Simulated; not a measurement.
# Pt4Y2Si4, PBE: a self-consistent calculation at fixed positions

Program: an electronic-structure code (development build), plane waves with its own PAW datasets. The cell is a known structure type with other elements put in, at an estimated volume. It was generated, and needn't be a real material.

## Input

Lengths are in Å, energies in eV and positions fractional. Keys for the starting density, mixing and convergence are left out.

```yaml
crystal:
  lattice:
    - [4.087854, 0.0, 0.0]
    - [0.0, 4.087854, 0.0]
    - [0.0, 0.0, 9.757844]
  atoms:
    - { symbol: Pt, position: [0.75, 0.25, 0.0] }
    - { symbol: Pt, position: [0.25, 0.75, 0.0] }
    - { symbol: Pt, position: [0.25, 0.25, 0.626] }
    - { symbol: Pt, position: [0.75, 0.75, 0.374] }
    - { symbol: "Y", position: [0.25, 0.25, 0.252] }
    - { symbol: "Y", position: [0.75, 0.75, 0.748] }
    - { symbol: Si, position: [0.75, 0.25, 0.5] }
    - { symbol: Si, position: [0.25, 0.75, 0.5] }
    - { symbol: Si, position: [0.25, 0.25, 0.867] }
    - { symbol: Si, position: [0.75, 0.75, 0.133] }
kpoints:
  mp_grid: { grid: [5, 5, 2], shift: [0.0, 0.0, 0.0] }
magnetization:
  spin_polarized: false
scf:
  occupations: { method: methfessel_paxton, width: 0.0476 }
  lower_state_search: "off"
hamiltonian:
  pseudopotentials: { kind: paw }
  xc: pbe
basis:
  ecutwfc: 420
```

## Result

- Free energy: -60343.0960 eV per cell, -6034.3096 eV per atom (its zero depends on the PAW datasets)
- Energy extrapolated to zero smearing: -60343.0959 eV per cell
- Valence electrons: 110
- k-points at the start of the run: 12
- Spin: not polarised

Electrons near each atom are the smooth valence density's integral over a sphere (radii in Å: Pt 1.40, Y 1.40, Si 1.40). The spheres may overlap, only waves up to 11 Å⁻¹ are summed, and the values aren't ionic charges.

| Atom | Electrons |
|---|---|
| Pt 1 | 17.33 |
| Pt 2 | 17.33 |
| Pt 3 | 17.53 |
| Pt 4 | 17.53 |
| Y 5 | 8.92 |
| Y 6 | 8.92 |
| Si 7 | 3.98 |
| Si 8 | 3.98 |
| Si 9 | 4.06 |
| Si 10 | 4.06 |

Long-wave Fourier components of the smooth valence density, as its integral over the cell times exp(-iG·r), in electrons:

| h k l | d, Å | Re | Im |
|---|---|---|---|
| 0 0 1 | 9.758 | 7.57 | 0.00 |
| 0 0 2 | 4.879 | 17.4 | 0.00 |
| 0 1 1 | 3.770 | 7.91 | 0.00 |
| 0 1 -1 | 3.770 | -7.91 | 0.00 |
| 1 0 1 | 3.770 | 7.91 | 0.00 |
| 1 0 -1 | 3.770 | -7.91 | 0.00 |
| 0 0 3 | 3.253 | 35.7 | 0.00 |
| 0 1 2 | 3.133 | -19.9 | 0.00 |
| 0 1 -2 | 3.133 | 19.9 | 0.00 |
| 1 0 2 | 3.133 | -19.9 | 0.00 |
| 1 0 -2 | 3.133 | 19.9 | 0.00 |
| 1 1 0 | 2.890 | -9.83 | 0.00 |
| 1 -1 0 | 2.890 | 9.83 | 0.00 |
| 1 1 1 | 2.772 | 31.5 | 0.00 |

This state isn't known to be the ground state.
